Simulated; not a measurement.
# LuU4S5O4, PBE: a self-consistent calculation at fixed positions

Program: an electronic-structure code (development build), plane waves with its own PAW datasets. The cell matches entry 9007794 of the Crystallography Open Database, at 1.040 times its volume per atom.

## Input

Lengths are in Å, energies in eV and positions fractional. Keys for the starting density, mixing and convergence are left out.

```yaml
crystal:
  lattice:
    - [0.0, 3.852025, 0.0]
    - [3.852025, 0.0, 0.0]
    - [1.926013, 1.926013, -17.327729]
  atoms:
    - { symbol: Lu, position: [0.5, 0.5, 0.0] }
    - { symbol: U, position: [0.11378, 0.11378, 0.77244] }
    - { symbol: U, position: [0.88622, 0.88622, 0.22756] }
    - { symbol: U, position: [0.30807, 0.30807, 0.38386] }
    - { symbol: U, position: [0.69193, 0.69193, 0.61614] }
    - { symbol: S, position: [0.0, 0.0, 0.0] }
    - { symbol: S, position: [0.2229, 0.2229, 0.5542] }
    - { symbol: S, position: [0.7771, 0.7771, 0.4458] }
    - { symbol: S, position: [0.4232, 0.4232, 0.1536] }
    - { symbol: S, position: [0.5768, 0.5768, 0.8464] }
    - { symbol: O, position: [0.6515, 0.1515, 0.697] }
    - { symbol: O, position: [0.1515, 0.6515, 0.697] }
    - { symbol: O, position: [0.3485, 0.8485, 0.303] }
    - { symbol: O, position: [0.8485, 0.3485, 0.303] }
kpoints:
  mp_grid: { grid: [5, 5, 1], shift: [0.5, 0.5, 0.0] }
magnetization:
  spin_polarized: false
scf:
  occupations: { method: fermi_dirac }
  lower_state_search: "off"
hamiltonian:
  pseudopotentials: { kind: paw }
  xc: pbe
basis:
  ecutwfc: 420
```

## Result

- Free energy: -77896.3039 eV per cell, -5564.0217 eV per atom (its zero depends on the PAW datasets)
- Energy extrapolated to zero smearing: -77895.6477 eV per cell
- Valence electrons: 135
- k-points at the start of the run: 9
- Spin: not polarised

Electrons near each atom are the smooth valence density's integral over a sphere (radii in Å: Lu 1.40, U 1.40, S 1.32, O 0.95). The spheres may overlap, only waves up to 11 Å⁻¹ are summed, and the values aren't ionic charges.

| Atom | Electrons |
|---|---|
| Lu 1 | 22.85 |
| U 2 | 10.88 |
| U 3 | 10.88 |
| U 4 | 10.84 |
| U 5 | 10.84 |
| S 6 | 5.40 |
| S 7 | 5.39 |
| S 8 | 5.39 |
| S 9 | 5.39 |
| S 10 | 5.39 |
| O 11 | 5.73 |
| O 12 | 5.73 |
| O 13 | 5.73 |
| O 14 | 5.73 |

Long-wave Fourier components of the smooth valence density, as the integral over the cell of the density times exp(-iG·r), in electrons:

| h k l | d, Å | Re | Im |
|---|---|---|---|
| 0 0 1 | 17.328 | 1.93 | 0.00 |
| 0 0 2 | 8.664 | -5.39 | 0.00 |
| 0 0 3 | 5.776 | 34.6 | 0.00 |
| 0 0 4 | 4.332 | 22.6 | 0.00 |
| 0 1 1 | 3.828 | -14.9 | 0.00 |
| 1 0 1 | 3.828 | -14.9 | 0.00 |
| 0 1 0 | 3.828 | -14.9 | 0.00 |
| 1 0 0 | 3.828 | -14.9 | 0.00 |
| 0 1 2 | 3.654 | -14.8 | 0.00 |
| 0 1 -1 | 3.654 | -14.8 | 0.00 |
| 1 0 2 | 3.654 | -14.8 | 0.00 |
| 1 0 -1 | 3.654 | -14.8 | 0.00 |
| 0 0 5 | 3.466 | 24.8 | 0.00 |
| 0 1 3 | 3.367 | -29.8 | 0.00 |

This state isn't known to be the ground state.
